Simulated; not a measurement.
# Hg2Cl6Cs2, PBE: a self-consistent calculation at fixed positions

Program: an electronic-structure code (development build), plane waves with its own PAW datasets. The cell is a known structure type with other elements put in, then strained and with its atoms displaced. It was generated, and needn't be a real material.

## Input

Lengths are in Å, energies in eV and positions fractional. Keys for the starting density, mixing and convergence are left out.

```yaml
crystal:
  lattice:
    - [0.006189, 7.570901, 0.002296]
    - [7.606154, 0.006189, -0.019996]
    - [3.820711, 3.786875, -5.537712]
  atoms:
    - { symbol: Hg, position: [0.503088, 0.498952, 0.987296] }
    - { symbol: Cl, position: [0.22941, 0.204465, 0.551224] }
    - { symbol: Cl, position: [0.787746, 0.784264, 0.434746] }
    - { symbol: Cs, position: [0.745265, 0.249534, 0.506099] }
    - { symbol: Cs, position: [0.249484, 0.745807, 0.492417] }
    - { symbol: Cl, position: [0.278347, 0.267789, 0.008579] }
    - { symbol: Cl, position: [0.272113, 0.740274, 0.997332] }
    - { symbol: Cl, position: [0.729349, 0.730802, 0.993594] }
    - { symbol: Cl, position: [0.726667, 0.265607, 0.012561] }
    - { symbol: Hg, position: [0.000555, 0.999872, 0.007959] }
kpoints:
  mp_grid: { grid: [3, 3, 3], shift: [0.5, 0.5, 0.0] }
magnetization:
  spin_polarized: false
scf:
  occupations: { method: fermi_dirac }
  lower_state_search: "off"
hamiltonian:
  pseudopotentials: { kind: paw }
  xc: pbe
basis:
  ecutwfc: 420
```

## Result

- Free energy: -45456.9629 eV per cell, -4545.6963 eV per atom (its zero depends on the PAW datasets)
- Energy extrapolated to zero smearing: -45456.9623 eV per cell
- Valence electrons: 100
- k-points at the start of the run: 14
- Spin: not polarised

Electrons near each atom are the smooth valence density's integral over a sphere (radii in Å: Hg 1.40, Cl 1.28, Cs 1.40). The spheres may overlap, only waves up to 11 Å⁻¹ are summed, and the values aren't ionic charges.

| Atom | Electrons |
|---|---|
| Hg 1 | 18.62 |
| Cl 2 | 6.17 |
| Cl 3 | 6.23 |
| Cs 4 | 6.67 |
| Cs 5 | 6.67 |
| Cl 6 | 6.27 |
| Cl 7 | 6.21 |
| Cl 8 | 6.21 |
| Cl 9 | 6.23 |
| Hg 10 | 18.46 |

Long-wave Fourier components of the smooth valence density, as its integral over the cell times exp(-iG·r), in electrons:

| h k l | d, Å | Re | Im |
|---|---|---|---|
| 0 1 1 | 6.282 | -1.36 | -2.10 |
| 0 1 0 | 6.251 | 0.48 | 0.03 |
| 1 0 0 | 6.249 | -1.56 | 0.18 |
| 1 0 1 | 6.245 | -1.76 | -1.87 |
| 0 0 1 | 5.529 | 34.0 | -0.46 |
| 1 1 1 | 5.370 | 33.5 | -0.15 |
| 1 -1 0 | 5.361 | 33.1 | -2.13 |
| 1 1 2 | 3.858 | 29.7 | -0.04 |
| 1 -1 -1 | 3.857 | 29.6 | -0.41 |
| 1 1 0 | 3.846 | 30.1 | 0.25 |
| 1 -1 1 | 3.841 | 29.8 | 0.20 |
| 0 2 1 | 3.803 | 28.9 | 2.58 |
| 2 0 1 | 3.785 | 29.3 | 0.20 |
| 0 1 2 | 3.324 | -7.41 | -3.94 |

This state isn't known to be the ground state.
